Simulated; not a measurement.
# SeYb, PBE0: a self-consistent calculation at fixed positions

Program: an electronic-structure code (development build), plane waves with its own PAW datasets. The cell matches entry 1527370 of the Crystallography Open Database, at 0.995 times its volume per atom.

## Input

Lengths are in Å, energies in eV and positions fractional. Keys for the starting density, mixing and convergence are left out.

```yaml
crystal:
  lattice:
    - [0.0, 2.82545063, 2.82545063]
    - [2.82545063, 0.0, 2.82545063]
    - [2.82545063, 2.82545063, 0.0]
  atoms:
    - { symbol: Se, position: [0.5, 0.5, 0.5], spin: 0.0 }
    - { symbol: Yb, position: [0.0, 0.0, 0.0], spin: 1.0 }
kpoints:
  mp_grid: { grid: [3, 3, 3], shift: [0, 0, 0] }
magnetization:
  spin_polarized: true
scf:
  occupations: { method: fermi_dirac }
hamiltonian:
  pseudopotentials: { kind: paw }
  xc: pbe0
basis:
  ecutwfc: 420
```

## Result

The hybrid ran on the mesh above. Its free energy and density were then corrected to a 6×6×6 mesh, by adding the change that a PBE run showed between the two meshes.

- Free energy: -19266.1766 eV per cell, -9633.0883 eV per atom (its zero depends on the PAW datasets)
- Valence electrons: 40
- k-points at the start of the run: 4
- Spin: collinear, with every site's spin moment under 0.01 μB

Electrons near each atom are the smooth valence density's integral over a sphere (radii in Å: Se 1.40, Yb 1.40). The spheres may overlap, only waves up to 11 Å⁻¹ are summed, and the values aren't ionic charges.

| Atom | Electrons |
|---|---|
| Se 1 | 15.28 |
| Yb 2 | 22.25 |

Long-wave Fourier components of the smooth valence density, as its integral over the cell times exp(-iG·r), in electrons:

| h k l | d, Å | Re | Im |
|---|---|---|---|
| 0 0 1 | 3.263 | 5.81 | 0.00 |
| 0 1 0 | 3.263 | 5.81 | 0.00 |
| 1 0 0 | 3.263 | 5.81 | 0.00 |
| 1 1 1 | 3.263 | 5.81 | 0.00 |
| 0 1 1 | 2.825 | 26.6 | 0.00 |
| 1 0 1 | 2.825 | 26.6 | 0.00 |
| 1 1 0 | 2.825 | 26.6 | 0.00 |
| 0 1 -1 | 1.998 | 19.8 | 0.00 |
| 1 0 -1 | 1.998 | 19.8 | 0.00 |
| 1 1 2 | 1.998 | 19.8 | 0.00 |
| 1 2 1 | 1.998 | 19.8 | 0.00 |
| 1 -1 0 | 1.998 | 19.8 | 0.00 |
| 2 1 1 | 1.998 | 19.8 | 0.00 |
| 0 1 2 | 1.704 | 3.41 | 0.00 |

This state isn't known to be the ground state.
